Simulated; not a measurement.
# LuBa, r2SCAN: a self-consistent calculation at fixed positions

Program: an electronic-structure code (development build), plane waves with its own PAW datasets. The cell is a known structure type with other elements put in, at an estimated volume. It was generated, and needn't be a real material.

## Input

Lengths are in Å, energies in eV and positions fractional. Keys for the starting density, mixing and convergence are left out.

```yaml
crystal:
  lattice:
    - [3.982328, 0.0, 0.0]
    - [0.0, 3.982328, 0.0]
    - [0.0, 0.0, 3.982328]
  atoms:
    - { symbol: Lu, position: [0.0, 0.0, 0.0] }
    - { symbol: Ba, position: [0.5, 0.5, 0.5] }
kpoints:
  mp_grid: { grid: [5, 5, 5], shift: [0.0, 0.0, 0.0] }
magnetization:
  spin_polarized: false
scf:
  occupations: { method: fermi_dirac }
  lower_state_search: "off"
hamiltonian:
  pseudopotentials: { kind: paw }
  xc: r2scan
basis:
  ecutwfc: 500
```

## Result

- Free energy: -20706.9151 eV per cell, -10353.4575 eV per atom (its zero depends on the PAW datasets)
- Energy extrapolated to zero smearing: -20706.8650 eV per cell
- Valence electrons: 35
- k-points at the start of the run: 10
- Spin: not polarised

Electrons near each atom are the smooth valence density's integral over a sphere (radii in Å: Lu 1.40, Ba 1.40). The spheres may overlap, only waves up to 11 Å⁻¹ are summed, and the values aren't ionic charges.

| Atom | Electrons |
|---|---|
| Lu 1 | 22.84 |
| Ba 2 | 7.52 |

Long-wave Fourier components of the smooth valence density, as its integral over the cell times exp(-iG·r), in electrons:

| h k l | d, Å | Re | Im |
|---|---|---|---|
| 0 0 1 | 3.982 | 14.5 | 0.00 |
| 0 1 0 | 3.982 | 14.5 | 0.00 |
| 1 0 0 | 3.982 | 14.5 | 0.00 |
| 0 1 1 | 2.816 | 19.4 | 0.00 |
| 0 1 -1 | 2.816 | 19.4 | 0.00 |
| 1 0 1 | 2.816 | 19.4 | 0.00 |
| 1 0 -1 | 2.816 | 19.4 | 0.00 |
| 1 1 0 | 2.816 | 19.4 | 0.00 |
| 1 -1 0 | 2.816 | 19.4 | 0.00 |
| 1 1 1 | 2.299 | 12.5 | 0.00 |
| 1 1 -1 | 2.299 | 12.5 | 0.00 |
| 1 -1 1 | 2.299 | 12.5 | 0.00 |
| 1 -1 -1 | 2.299 | 12.5 | 0.00 |
| 0 0 2 | 1.991 | 13.6 | 0.00 |

This state isn't known to be the ground state.
